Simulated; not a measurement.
# Al2W2O8, a composed functional: a self-consistent calculation at fixed positions

Program: an electronic-structure code (development build), plane waves with its own PAW datasets. The cell is a known structure type with other elements put in, at an estimated volume. It was generated, and needn't be a real material.

## Input

Lengths are in Å, energies in eV and positions fractional. Keys for the starting density, mixing and convergence are left out.

```yaml
crystal:
  lattice:
    - [4.627484, 0.0, 0.0]
    - [0.0, 5.600084, 0.0]
    - [-0.070585, 0.0, 4.872339]
  atoms:
    - { symbol: Al, position: [0.5, 0.6742, 0.25] }
    - { symbol: Al, position: [0.5, 0.3258, 0.75] }
    - { symbol: W, position: [0.0, 0.1819, 0.25] }
    - { symbol: W, position: [0.0, 0.8181, 0.75] }
    - { symbol: O, position: [0.216, 0.107, 0.937] }
    - { symbol: O, position: [0.784, 0.107, 0.563] }
    - { symbol: O, position: [0.784, 0.893, 0.063] }
    - { symbol: O, position: [0.216, 0.893, 0.437] }
    - { symbol: O, position: [0.256, 0.3766, 0.397] }
    - { symbol: O, position: [0.744, 0.3766, 0.103] }
    - { symbol: O, position: [0.744, 0.6234, 0.603] }
    - { symbol: O, position: [0.256, 0.6234, 0.897] }
kpoints:
  mp_grid: { grid: [4, 3, 4], shift: [0.0, 0.5, 0.5] }
magnetization:
  spin_polarized: false
scf:
  occupations: { method: fermi_dirac }
  lower_state_search: "off"
hamiltonian:
  pseudopotentials: { kind: paw }
  xc: { exchange: r2scan, correlation: pbe }
basis:
  ecutwfc: 500
```

## Result

- Free energy: -26427.2111 eV per cell, -2202.2676 eV per atom (its zero depends on the PAW datasets)
- Energy extrapolated to zero smearing: -26427.1202 eV per cell
- Valence electrons: 82
- k-points at the start of the run: 16
- Spin: not polarised

Electrons near each atom are the smooth valence density's integral over a sphere (radii in Å: Al 1.40, W 1.40, O 0.95). The spheres may overlap, only waves up to 11 Å⁻¹ are summed, and the values aren't ionic charges.

| Atom | Electrons |
|---|---|
| Al 1 | 2.37 |
| Al 2 | 2.37 |
| W 3 | 14.07 |
| W 4 | 14.07 |
| O 5 | 5.89 |
| O 6 | 5.89 |
| O 7 | 5.89 |
| O 8 | 5.89 |
| O 9 | 5.93 |
| O 10 | 5.93 |
| O 11 | 5.93 |
| O 12 | 5.93 |

Long-wave Fourier components of the smooth valence density, as its integral over the cell times exp(-iG·r), in electrons:

| h k l | d, Å | Re | Im |
|---|---|---|---|
| 0 1 0 | 5.600 | 9.27 | 0.00 |
| 1 0 0 | 4.627 | 21.5 | 0.00 |
| 0 1 1 | 3.676 | -18.0 | 0.00 |
| 0 1 -1 | 3.676 | 18.0 | 0.00 |
| 1 1 0 | 3.567 | 11.4 | 0.00 |
| 1 -1 0 | 3.567 | 11.4 | 0.00 |
| 1 1 -1 | 2.894 | 11.8 | 0.00 |
| 1 -1 -1 | 2.894 | -11.8 | 0.00 |
| 1 1 1 | 2.863 | -11.7 | 0.00 |
| 1 -1 1 | 2.863 | 11.7 | 0.00 |
| 0 2 0 | 2.800 | -4.87 | 0.00 |
| 0 0 2 | 2.436 | 3.87 | 0.00 |
| 0 2 1 | 2.428 | 6.56 | 0.00 |
| 0 2 -1 | 2.428 | -6.56 | 0.00 |

This state isn't known to be the ground state.
